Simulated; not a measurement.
# Fe2, PBE: a self-consistent calculation at fixed positions

Program: an electronic-structure code (development build), plane waves with its own PAW datasets. The cell is a known structure type with other elements put in, then strained and with its atoms displaced. It was generated, and needn't be a real material.

## Input

Lengths are in Å, energies in eV and positions fractional. Keys for the starting density, mixing and convergence are left out.

```yaml
crystal:
  lattice:
    - [1.350908, 2.336126, -0.019478]
    - [-1.39096, 2.35925, -0.074013]
    - [0.088694, -0.087787, 4.463022]
  atoms:
    - { symbol: Fe, position: [0.250253, 0.349752, 0.18593] }
    - { symbol: Fe, position: [0.710741, 0.611385, 0.742826] }
kpoints:
  mp_grid: { grid: [8, 7, 4], shift: [0.0, 0.5, 0.5] }
magnetization:
  spin_polarized: false
scf:
  occupations: { method: fermi_dirac }
  lower_state_search: "off"
hamiltonian:
  pseudopotentials: { kind: paw }
  xc: pbe
basis:
  ecutwfc: 420
```

## Result

- Free energy: -8959.2207 eV per cell, -4479.6104 eV per atom (its zero depends on the PAW datasets)
- Energy extrapolated to zero smearing: -8959.1367 eV per cell
- Valence electrons: 32
- k-points at the start of the run: 112
- Spin: not polarised

Electrons near each atom are the smooth valence density's integral over a sphere (radii in Å: Fe 1.40). The spheres may overlap, only waves up to 11 Å⁻¹ are summed, and the values aren't ionic charges.

| Atom | Electrons |
|---|---|
| Fe 1 | 15.51 |
| Fe 2 | 15.51 |

Long-wave Fourier components of the smooth valence density, as its integral over the cell times exp(-iG·r), in electrons:

| h k l | d, Å | Re | Im |
|---|---|---|---|
| 0 0 1 | 4.458 | 4.72 | 1.07 |
| 0 1 0 | 2.382 | -13.2 | -1.61 |
| 1 0 0 | 2.350 | -2.33 | -0.29 |
| 1 1 0 | 2.346 | -12.0 | -2.99 |
| 0 0 2 | 2.229 | -15.5 | -7.45 |
| 0 1 -1 | 2.150 | 10.6 | -1.08 |
| 1 1 -1 | 2.110 | -15.3 | -0.32 |
| 1 0 1 | 2.091 | -16.3 | -5.90 |
| 1 0 -1 | 2.067 | 16.3 | -1.66 |
| 0 1 1 | 2.056 | -13.6 | -4.90 |
| 1 1 1 | 2.043 | 9.68 | 4.90 |
| 0 1 -2 | 1.673 | 11.7 | -3.94 |
| 1 1 -2 | 1.648 | 4.39 | -0.90 |
| 1 0 2 | 1.629 | -2.56 | -1.64 |

This state isn't known to be the ground state.
